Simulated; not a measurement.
# Te2Pr2, PBE: a self-consistent calculation at fixed positions

Program: an electronic-structure code (development build), plane waves with its own PAW datasets. The cell is a known structure type with other elements put in, at an estimated volume. It was generated, and needn't be a real material.

## Input

Lengths are in Å, energies in eV and positions fractional. Keys for the starting density, mixing and convergence are left out.

```yaml
crystal:
  lattice:
    - [3.35182701, 3.35182701, 6.70365402]
    - [-3.35182701, 3.35182701, 0.0]
    - [3.35182701, 3.35182701, 0.0]
  atoms:
    - { symbol: Te, position: [0.0, 0.5, 0.5], spin: 0.0 }
    - { symbol: Te, position: [0.5, 0.0, 0.5], spin: 0.0 }
    - { symbol: Pr, position: [0.0, 0.0, 0.0], spin: 2.0 }
    - { symbol: Pr, position: [0.5, 0.5, 0.0], spin: 2.0 }
kpoints:
  mp_grid: { grid: [3, 4, 5], shift: [0.5, 0.0, 0.0] }
magnetization:
  spin_polarized: true
scf:
  occupations: { method: fermi_dirac, width: 0.0688 }
hamiltonian:
  pseudopotentials: { kind: paw }
  xc: pbe
basis:
  ecutwfc: 420
```

## Result

- Free energy: -27835.1119 eV per cell, -6958.7780 eV per atom (its zero depends on the PAW datasets)
- Energy extrapolated to zero smearing: -27835.0345 eV per cell
- Valence electrons: 58
- k-points at the start of the run: 31 (the crystal's symmetry wasn't imposed)
- Spin: collinear
- Total spin moment of the cell: about 5.3 μB

Electrons near each atom are the smooth valence density's integral over a sphere (radii in Å: Te 1.40, Pr 1.40). The spheres may overlap, only waves up to 11 Å⁻¹ are summed, and the values aren't ionic charges. The spin moments are the program's own, from other spheres that don't overlap.

| Atom | Electrons | Spin moment, μB |
|---|---|---|
| Te 1 | 14.18 | -0.03 |
| Te 2 | 14.18 | -0.03 |
| Pr 3 | 10.40 | 2.50 |
| Pr 4 | 10.40 | 2.50 |

Long-wave Fourier components of the smooth valence density, as its integral over the cell times exp(-iG·r), in electrons:

| h k l | d, Å | Re | Im |
|---|---|---|---|
| 0 0 1 | 3.870 | -7.72 | 0.00 |
| 1 1 0 | 3.870 | -7.71 | 0.00 |
| 1 -1 0 | 3.870 | -7.71 | 0.00 |
| 2 0 1 | 3.870 | -7.70 | 0.00 |
| 1 1 1 | 3.352 | 33.6 | 0.00 |
| 1 -1 1 | 3.352 | 33.6 | 0.00 |
| 2 0 0 | 3.352 | 33.6 | 0.00 |
| 0 2 0 | 2.370 | 22.5 | 0.00 |
| 1 1 -1 | 2.370 | 22.5 | 0.00 |
| 1 -1 -1 | 2.370 | 22.5 | 0.00 |
| 2 0 2 | 2.370 | 22.5 | 0.00 |
| 3 1 1 | 2.370 | 22.5 | 0.00 |
| 3 -1 1 | 2.370 | 22.5 | 0.00 |
| 0 2 1 | 2.021 | -6.64 | 0.00 |

This state isn't known to be the ground state. An open f shell has many self-consistent states, and a run often ends in a higher one.
